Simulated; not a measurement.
# LuB6, PBE: a self-consistent calculation at fixed positions

Program: an electronic-structure code (development build), plane waves with its own PAW datasets. The cell is a known structure type with other elements put in, at an estimated volume. It was generated, and needn't be a real material.

## Input

Lengths are in Å, energies in eV and positions fractional. Keys for the starting density, mixing and convergence are left out.

```yaml
crystal:
  lattice:
    - [3.966259, 0.0, 0.0]
    - [0.0, 3.966259, 0.0]
    - [0.0, 0.0, 3.966259]
  atoms:
    - { symbol: Lu, position: [0.0, 0.0, 0.0] }
    - { symbol: B, position: [0.5, 0.5, 0.207] }
    - { symbol: B, position: [0.5, 0.5, 0.793] }
    - { symbol: B, position: [0.207, 0.5, 0.5] }
    - { symbol: B, position: [0.793, 0.5, 0.5] }
    - { symbol: B, position: [0.5, 0.207, 0.5] }
    - { symbol: B, position: [0.5, 0.793, 0.5] }
kpoints:
  mp_grid: { grid: [5, 5, 5], shift: [0.0, 0.0, 0.0] }
magnetization:
  spin_polarized: false
scf:
  occupations: { method: tetrahedron }
  lower_state_search: "off"
hamiltonian:
  pseudopotentials: { kind: paw }
  xc: pbe
basis:
  ecutwfc: 420
```

## Result

- Free energy: -15669.2669 eV per cell, -2238.4667 eV per atom (its zero depends on the PAW datasets)
- Valence electrons: 43
- k-points at the start of the run: 10
- Spin: not polarised

Electrons near each atom are the smooth valence density's integral over a sphere (radii in Å: Lu 1.40, B 1.15). The spheres may overlap, only waves up to 11 Å⁻¹ are summed, and the values aren't ionic charges.

| Atom | Electrons |
|---|---|
| Lu 1 | 22.73 |
| B 2 | 4.03 |
| B 3 | 4.03 |
| B 4 | 4.03 |
| B 5 | 4.03 |
| B 6 | 4.03 |
| B 7 | 4.03 |

Long-wave Fourier components of the smooth valence density, as its integral over the cell times exp(-iG·r), in electrons:

| h k l | d, Å | Re | Im |
|---|---|---|---|
| 0 0 1 | 3.966 | 12.7 | 0.00 |
| 0 1 0 | 3.966 | 12.7 | 0.00 |
| 1 0 0 | 3.966 | 12.7 | 0.00 |
| 0 1 1 | 2.805 | 17.7 | 0.00 |
| 0 1 -1 | 2.805 | 17.7 | 0.00 |
| 1 0 1 | 2.805 | 17.7 | 0.00 |
| 1 0 -1 | 2.805 | 17.7 | 0.00 |
| 1 1 0 | 2.805 | 17.7 | 0.00 |
| 1 -1 0 | 2.805 | 17.7 | 0.00 |
| 1 1 1 | 2.290 | 15.6 | 0.00 |
| 1 1 -1 | 2.290 | 15.6 | 0.00 |
| 1 -1 1 | 2.290 | 15.6 | 0.00 |
| 1 -1 -1 | 2.290 | 15.6 | 0.00 |
| 0 0 2 | 1.983 | 13.8 | 0.00 |

This state isn't known to be the ground state.
